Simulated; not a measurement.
# Sr4Ti2F2O6, a composed functional: a self-consistent calculation at fixed positions

Program: an electronic-structure code (development build), plane waves with its own PAW datasets. The cell is a known structure type with other elements put in, at an estimated volume. It was generated, and needn't be a real material.

## Input

Lengths are in Å, energies in eV and positions fractional. Keys for the starting density, mixing and convergence are left out.

```yaml
crystal:
  lattice:
    - [3.88460311, 0.0, 0.0]
    - [0.0, 3.88460311, 0.0]
    - [0.0, 0.0, 13.23664112]
  atoms:
    - { symbol: Sr, position: [0.25, 0.25, 0.1219] }
    - { symbol: Sr, position: [0.75, 0.75, 0.8781] }
    - { symbol: Sr, position: [0.25, 0.25, 0.39498] }
    - { symbol: Sr, position: [0.75, 0.75, 0.60502] }
    - { symbol: Ti, position: [0.75, 0.75, 0.27216] }
    - { symbol: Ti, position: [0.25, 0.25, 0.72784] }
    - { symbol: F, position: [0.75, 0.75, 0.0674] }
    - { symbol: F, position: [0.25, 0.25, 0.9326] }
    - { symbol: O, position: [0.25, 0.75, 0.2461] }
    - { symbol: O, position: [0.75, 0.25, 0.2461] }
    - { symbol: O, position: [0.75, 0.25, 0.7539] }
    - { symbol: O, position: [0.25, 0.75, 0.7539] }
    - { symbol: O, position: [0.75, 0.75, 0.4188] }
    - { symbol: O, position: [0.25, 0.25, 0.5812] }
kpoints:
  mp_grid: { grid: [5, 5, 2], shift: [0.0, 0.0, 0.5] }
magnetization:
  spin_polarized: false
scf:
  occupations: { method: gaussian, width: 0.0891 }
  lower_state_search: "off"
hamiltonian:
  pseudopotentials: { kind: paw }
  xc: { exchange: { rpw86: 0.79, rpbe: 0.21 }, correlation: lda }
basis:
  ecutwfc: 420
```

## Result

- Free energy: -24705.7537 eV per cell, -1764.6967 eV per atom (its zero depends on the PAW datasets)
- Energy extrapolated to zero smearing: -24705.7328 eV per cell
- Valence electrons: 114
- k-points at the start of the run: 6
- Spin: not polarised

Electrons near each atom are the smooth valence density's integral over a sphere (radii in Å: Sr 1.40, Ti 1.40, F 0.96, O 0.95). The spheres may overlap, only waves up to 11 Å⁻¹ are summed, and the values aren't ionic charges.

| Atom | Electrons |
|---|---|
| Sr 1 | 8.08 |
| Sr 2 | 8.08 |
| Sr 3 | 8.10 |
| Sr 4 | 8.10 |
| Ti 5 | 11.87 |
| Ti 6 | 11.87 |
| F 7 | 6.71 |
| F 8 | 6.71 |
| O 9 | 5.81 |
| O 10 | 5.81 |
| O 11 | 5.81 |
| O 12 | 5.81 |
| O 13 | 5.71 |
| O 14 | 5.71 |

Long-wave Fourier components of the smooth valence density, as its integral over the cell times exp(-iG·r), in electrons:

| h k l | d, Å | Re | Im |
|---|---|---|---|
| 0 0 1 | 13.237 | -1.75 | 0.00 |
| 0 0 2 | 6.618 | -23.8 | 0.00 |
| 0 0 3 | 4.412 | 5.62 | 0.00 |
| 0 1 1 | 3.727 | 11.4 | 0.00 |
| 0 1 -1 | 3.727 | -11.4 | 0.00 |
| 1 0 1 | 3.727 | 11.4 | 0.00 |
| 1 0 -1 | 3.727 | -11.4 | 0.00 |
| 0 1 2 | 3.350 | -4.33 | 0.00 |
| 0 1 -2 | 3.350 | 4.33 | 0.00 |
| 1 0 2 | 3.350 | -4.33 | 0.00 |
| 1 0 -2 | 3.350 | 4.33 | 0.00 |
| 0 0 4 | 3.309 | 7.46 | 0.00 |
| 0 1 3 | 2.916 | -8.63 | 0.00 |
| 0 1 -3 | 2.916 | 8.63 | 0.00 |

This state isn't known to be the ground state.
